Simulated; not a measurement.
# Sb2Gd2Te2, PBE: a self-consistent calculation at fixed positions

Program: an electronic-structure code (development build), plane waves with its own PAW datasets. The cell is a known structure type with other elements put in, then strained and with its atoms displaced. It was generated, and needn't be a real material.

## Input

Lengths are in Å, energies in eV and positions fractional. Keys for the starting density, mixing and convergence are left out.

```yaml
crystal:
  lattice:
    - [4.349957, 0.004787, -0.02201]
    - [0.004787, 4.377222, 0.005452]
    - [-0.04657, 0.011535, 9.231992]
  atoms:
    - { symbol: Sb, position: [0.000458, 0.012297, 0.006879] }
    - { symbol: Sb, position: [0.501961, 0.50585, 0.005934] }
    - { symbol: Gd, position: [0.00172, 0.491831, 0.289995] }
    - { symbol: Gd, position: [0.515799, 0.007653, 0.726044] }
    - { symbol: Te, position: [0.008931, 0.468899, 0.616934] }
    - { symbol: Te, position: [0.509606, 0.999036, 0.366335] }
kpoints:
  mp_grid: { grid: [4, 4, 2], shift: [0.5, 0.5, 0.5] }
magnetization:
  spin_polarized: false
scf:
  occupations: { method: fermi_dirac }
  lower_state_search: "off"
hamiltonian:
  pseudopotentials: { kind: paw }
  xc: pbe
basis:
  ecutwfc: 420
```

## Result

- Free energy: -45585.7855 eV per cell, -7597.6309 eV per atom (its zero depends on the PAW datasets)
- Energy extrapolated to zero smearing: -45584.9337 eV per cell
- Valence electrons: 98
- k-points at the start of the run: 16
- Spin: not polarised

Electrons near each atom are the smooth valence density's integral over a sphere (radii in Å: Sb 1.40, Gd 1.40, Te 1.40). The spheres may overlap, only waves up to 11 Å⁻¹ are summed, and the values aren't ionic charges.

| Atom | Electrons |
|---|---|
| Sb 1 | 13.07 |
| Sb 2 | 13.07 |
| Gd 3 | 15.82 |
| Gd 4 | 15.77 |
| Te 5 | 14.19 |
| Te 6 | 14.17 |

Long-wave Fourier components of the smooth valence density, as its integral over the cell times exp(-iG·r), in electrons:

| h k l | d, Å | Re | Im |
|---|---|---|---|
| 0 0 1 | 9.232 | 0.18 | -1.91 |
| 0 0 2 | 4.616 | -2.27 | 0.70 |
| 0 1 0 | 4.377 | 0.17 | -4.12 |
| 1 0 0 | 4.350 | 0.10 | 1.35 |
| 0 1 1 | 3.959 | 3.46 | 10.1 |
| 0 1 -1 | 3.951 | 0.42 | -7.23 |
| 1 0 -1 | 3.950 | -1.72 | 8.62 |
| 1 0 1 | 3.920 | -2.56 | -8.64 |
| 1 0 -2 | 3.182 | 3.64 | 10.2 |
| 0 1 2 | 3.180 | -4.86 | 11.3 |
| 0 1 -2 | 3.172 | -1.04 | -10.4 |
| 1 0 2 | 3.150 | 2.09 | -12.1 |
| 1 1 0 | 3.089 | -22.4 | -0.85 |
| 1 -1 0 | 3.082 | -22.2 | 5.15 |

This state isn't known to be the ground state.
